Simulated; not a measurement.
# Si8Hf8Pt8, a composed functional: a self-consistent calculation at fixed positions

Program: an electronic-structure code (development build), plane waves with its own PAW datasets. The cell is strained, with displaced atoms. It was generated, and needn't be a real material.

## Input

Lengths are in Å, energies in eV and positions fractional. Keys for the starting density, mixing and convergence are left out.

```yaml
crystal:
  lattice:
    - [6.588706, 0.050913, 0.016415]
    - [0.060374, 7.736825, -0.027308]
    - [0.018813, -0.026394, 7.781915]
  atoms:
    - { symbol: Si, position: [0.7828, 0.151528, 0.638912] }
    - { symbol: Si, position: [0.764907, 0.62469, 0.629404] }
    - { symbol: Si, position: [0.737799, 0.362938, 0.129165] }
    - { symbol: Si, position: [0.743263, 0.857398, 0.076655] }
    - { symbol: Si, position: [0.236874, 0.135578, 0.874887] }
    - { symbol: Si, position: [0.244452, 0.600509, 0.905578] }
    - { symbol: Si, position: [0.249959, 0.387018, 0.376116] }
    - { symbol: Si, position: [0.256398, 0.88328, 0.362937] }
    - { symbol: Hf, position: [0.054794, 0.114548, 0.191128] }
    - { symbol: Hf, position: [0.997084, 0.628361, 0.177737] }
    - { symbol: Hf, position: [0.494416, 0.3917, 0.682912] }
    - { symbol: Hf, position: [0.512626, 0.876629, 0.645566] }
    - { symbol: Hf, position: [0.513747, 0.13091, 0.306657] }
    - { symbol: Hf, position: [0.537596, 0.623627, 0.327682] }
    - { symbol: Hf, position: [0.978968, 0.366207, 0.819538] }
    - { symbol: Hf, position: [0.987928, 0.875723, 0.826554] }
    - { symbol: Pt, position: [0.145843, 0.12398, 0.571612] }
    - { symbol: Pt, position: [0.123208, 0.611181, 0.56794] }
    - { symbol: Pt, position: [0.37425, 0.363261, 0.071435] }
    - { symbol: Pt, position: [0.353191, 0.850924, 0.076974] }
    - { symbol: Pt, position: [0.639204, 0.118573, 0.929095] }
    - { symbol: Pt, position: [0.674755, 0.635811, 0.950327] }
    - { symbol: Pt, position: [0.839167, 0.356951, 0.446515] }
    - { symbol: Pt, position: [0.875041, 0.870414, 0.44209] }
kpoints:
  mp_grid: { grid: [3, 3, 3], shift: [0.0, 0.0, 0.5] }
magnetization:
  spin_polarized: false
scf:
  occupations: { method: fermi_dirac }
  lower_state_search: "off"
hamiltonian:
  pseudopotentials: { kind: paw }
  xc:
    exchange: { pbe: { weight: 1.0, kappa: 0.967, mu: 0.2132 } }
    correlation: pbesol
basis:
  ecutwfc: 420
```

## Result

- Free energy: -231232.3851 eV per cell, -9634.6827 eV per atom (its zero depends on the PAW datasets)
- Energy extrapolated to zero smearing: -231232.2882 eV per cell
- Valence electrons: 384
- k-points at the start of the run: 14
- Spin: not polarised

Electrons near each atom are the smooth valence density's integral over a sphere (radii in Å: Si 1.40, Hf 1.40, Pt 1.40). The spheres may overlap, only waves up to 11 Å⁻¹ are summed, and the values aren't ionic charges.

| Atom | Electrons |
|---|---|
| Si 1 | 4.19 |
| Si 2 | 4.03 |
| Si 3 | 3.85 |
| Si 4 | 4.58 |
| Si 5 | 3.82 |
| Si 6 | 3.77 |
| Si 7 | 3.78 |
| Si 8 | 3.97 |
| Hf 9 | 24.00 |
| Hf 10 | 24.09 |
| Hf 11 | 24.01 |
| Hf 12 | 23.95 |
| Hf 13 | 24.06 |
| Hf 14 | 24.02 |
| Hf 15 | 24.19 |
| Hf 16 | 24.07 |
| Pt 17 | 17.24 |
| Pt 18 | 17.19 |
| Pt 19 | 17.33 |
| Pt 20 | 17.26 |
| Pt 21 | 17.22 |
| Pt 22 | 17.48 |
| Pt 23 | 17.32 |
| Pt 24 | 17.14 |

Long-wave Fourier components of the smooth valence density, as the integral over the cell of the density times exp(-iG·r), in electrons:

| h k l | d, Å | Re | Im |
|---|---|---|---|
| 0 0 1 | 7.782 | -3.10 | -3.34 |
| 0 1 0 | 7.736 | -0.43 | 0.85 |
| 1 0 0 | 6.588 | 2.57 | 9.32 |
| 0 1 -1 | 5.505 | -3.92 | 4.05 |
| 0 1 1 | 5.467 | 3.34 | -2.45 |
| 1 1 0 | 5.055 | -5.55 | -4.04 |
| 1 0 1 | 5.040 | 1.02 | 4.91 |
| 1 0 -1 | 5.016 | 17.2 | -10.7 |
| 1 -1 0 | 4.978 | 11.3 | -13.3 |
| 1 1 -1 | 4.240 | 3.23 | 2.83 |
| 1 1 1 | 4.237 | -7.74 | 9.36 |
| 1 -1 1 | 4.209 | -11.2 | -11.3 |
| 1 -1 -1 | 4.178 | 13.8 | -4.83 |
| 0 0 2 | 3.891 | -23.6 | -8.46 |

This state isn't known to be the ground state.
